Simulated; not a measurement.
# Gd2Pb2Au2, r2SCAN: a self-consistent calculation at fixed positions

Program: an electronic-structure code (development build), plane waves with its own PAW datasets. The cell is strained, with displaced atoms. It was generated, and needn't be a real material.

## Input

Lengths are in Å, energies in eV and positions fractional. Keys for the starting density, mixing and convergence are left out.

```yaml
crystal:
  lattice:
    - [-3.35536, 6.766402, 3.413386]
    - [3.333094, 0.02354, 3.34404]
    - [3.333791, 3.360995, 0.022843]
  atoms:
    - { symbol: Gd, position: [0.248921, 0.757489, 0.505816], spin: 7.0 }
    - { symbol: Gd, position: [0.756505, 0.263152, 0.512292], spin: -7.0 }
    - { symbol: Pb, position: [0.029767, 0.996561, 0.991925] }
    - { symbol: Pb, position: [0.498169, 0.468082, 0.023406] }
    - { symbol: Au, position: [0.117372, 0.367015, 0.264028] }
    - { symbol: Au, position: [0.615695, 0.89467, 0.256869] }
kpoints:
  mp_grid: { grid: [3, 5, 5], shift: [0.0, 0.5, 0.0] }
magnetization:
  spin_polarized: true
scf:
  occupations: { method: fermi_dirac }
hamiltonian:
  pseudopotentials: { kind: paw }
  xc: r2scan
basis:
  ecutwfc: 500
```

## Result

- Free energy: -68865.2627 eV per cell, -11477.5438 eV per atom (its zero depends on the PAW datasets)
- Energy extrapolated to zero smearing: -68865.2531 eV per cell
- Valence electrons: 102
- k-points at the start of the run: 38
- Spin: collinear
- Total spin moment of the cell: about -0.1 μB

Electrons near each atom are the smooth valence density's integral over a sphere (radii in Å: Gd 1.40, Pb 1.40, Au 1.40). The spheres may overlap, only waves up to 11 Å⁻¹ are summed, and the values aren't ionic charges. The spin moments are the program's own, from other spheres that don't overlap.

| Atom | Electrons | Spin moment, μB |
|---|---|---|
| Gd 1 | 15.77 | 7.06 |
| Gd 2 | 15.71 | -7.05 |
| Pb 3 | 12.24 | 0.00 |
| Pb 4 | 12.22 | 0.01 |
| Au 5 | 18.14 | -0.01 |
| Au 6 | 18.07 | 0.01 |

Long-wave Fourier components of the smooth valence density, as its integral over the cell times exp(-iG·r), in electrons:

| h k l | d, Å | Re | Im |
|---|---|---|---|
| 1 0 0 | 7.801 | 0.41 | -2.63 |
| 1 0 1 | 4.034 | -1.67 | 0.67 |
| 0 1 1 | 4.030 | -0.47 | -1.12 |
| 0 1 0 | 4.019 | 1.46 | -3.49 |
| 2 0 0 | 3.901 | -3.77 | -30.6 |
| 1 1 1 | 3.884 | -4.58 | 31.2 |
| 0 0 1 | 3.849 | -8.05 | -27.6 |
| 1 -1 0 | 3.848 | -8.97 | 23.0 |
| 2 0 1 | 3.366 | 13.2 | -6.80 |
| 1 1 0 | 3.350 | 13.4 | -1.89 |
| 1 -1 -1 | 3.339 | 13.6 | -4.05 |
| 2 1 1 | 3.102 | -3.07 | -1.66 |
| 2 -1 0 | 3.071 | 0.74 | -3.00 |
| 1 0 -1 | 3.065 | -0.52 | -2.71 |

This state isn't known to be the ground state.
